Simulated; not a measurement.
# Na2Rh2Rb3OsF12, PBE: a self-consistent calculation at fixed positions

Program: an electronic-structure code (development build), plane waves with its own PAW datasets. The cell is a crystal's, with a point defect. It was generated, and needn't be a real material.

## Input

Lengths are in Å, energies in eV and positions fractional. Keys for the starting density, mixing and convergence are left out.

```yaml
crystal:
  lattice:
    - [-4.028681, -0.018839, 3.972536]
    - [4.14355, -0.030296, 4.087405]
    - [-0.011457, 8.25794, -0.049135]
  atoms:
    - { symbol: Na, position: [0.023404, 0.00339, 0.490887] }
    - { symbol: Na, position: [0.442984, 0.473338, 0.021601] }
    - { symbol: Rh, position: [0.008193, 0.001228, 0.008704] }
    - { symbol: Rh, position: [0.500596, 0.503653, 0.503123] }
    - { symbol: Rb, position: [0.988514, 0.514138, 0.244193] }
    - { symbol: Rb, position: [0.504299, 0.019418, 0.742752] }
    - { symbol: Rb, position: [0.040144, 0.507769, 0.719039] }
    - { symbol: Os, position: [0.488819, 0.983668, 0.280579] }
    - { symbol: F, position: [0.28842, 0.720039, 0.525193] }
    - { symbol: F, position: [0.776001, 0.21568, 0.003996] }
    - { symbol: F, position: [4.4e-05, 0.995391, 0.240315] }
    - { symbol: F, position: [0.525254, 0.523188, 0.732534] }
    - { symbol: F, position: [0.218025, 0.750037, 0.013164] }
    - { symbol: F, position: [0.748755, 0.297083, 0.48858] }
    - { symbol: F, position: [0.015386, 0.024506, 0.774768] }
    - { symbol: F, position: [0.503611, 0.450628, 0.283602] }
    - { symbol: F, position: [0.223128, 0.198077, 0.994612] }
    - { symbol: F, position: [0.787455, 0.713201, 0.497554] }
    - { symbol: F, position: [0.278816, 0.246325, 0.458603] }
    - { symbol: F, position: [0.745522, 0.743171, 0.999139] }
kpoints:
  mp_grid: { grid: [3, 3, 2], shift: [0.5, 0.0, 0.5] }
magnetization:
  spin_polarized: false
scf:
  occupations: { method: methfessel_paxton, width: 0.0805 }
  lower_state_search: "off"
hamiltonian:
  pseudopotentials: { kind: paw }
  xc: pbe
basis:
  ecutwfc: 420
```

## Result

- Free energy: -46661.4875 eV per cell, -2333.0744 eV per atom (its zero depends on the PAW datasets)
- Energy extrapolated to zero smearing: -46661.4820 eV per cell
- Valence electrons: 179
- k-points at the start of the run: 9
- Spin: not polarised

Electrons near each atom are the smooth valence density's integral over a sphere (radii in Å: Na 1.40, Rh 1.40, Rb 1.40, Os 1.40, F 0.96). The spheres may overlap, only waves up to 11 Å⁻¹ are summed, and the values aren't ionic charges.

| Atom | Electrons |
|---|---|
| Na 1 | 8.73 |
| Na 2 | 8.64 |
| Rh 3 | 17.95 |
| Rh 4 | 17.70 |
| Rb 5 | 7.52 |
| Rb 6 | 7.50 |
| Rb 7 | 7.54 |
| Os 8 | 14.19 |
| F 9 | 6.87 |
| F 10 | 6.78 |
| F 11 | 6.73 |
| F 12 | 6.76 |
| F 13 | 6.77 |
| F 14 | 6.78 |
| F 15 | 6.75 |
| F 16 | 6.78 |
| F 17 | 6.97 |
| F 18 | 6.72 |
| F 19 | 6.73 |
| F 20 | 6.68 |

Long-wave Fourier components of the smooth valence density, as its integral over the cell times exp(-iG·r), in electrons:

| h k l | d, Å | Re | Im |
|---|---|---|---|
| 0 0 1 | 8.258 | -4.81 | -10.5 |
| 0 1 0 | 5.819 | 5.50 | -1.06 |
| 1 0 0 | 5.657 | -4.10 | -5.68 |
| 0 1 -1 | 4.780 | 23.4 | 5.53 |
| 0 1 1 | 4.734 | 19.2 | -8.00 |
| 1 0 -1 | 4.682 | 22.0 | -7.16 |
| 1 0 1 | 4.653 | 21.8 | 2.62 |
| 0 0 2 | 4.129 | 37.2 | 1.90 |
| 1 -1 0 | 4.085 | 36.6 | -5.01 |
| 1 1 0 | 4.029 | 35.5 | -2.36 |
| 1 -1 1 | 3.665 | -1.19 | 7.82 |
| 1 -1 -1 | 3.658 | 7.10 | 1.80 |
| 1 1 -1 | 3.638 | 0.35 | -1.73 |
| 1 1 1 | 3.604 | 3.93 | 8.35 |

This state isn't known to be the ground state.
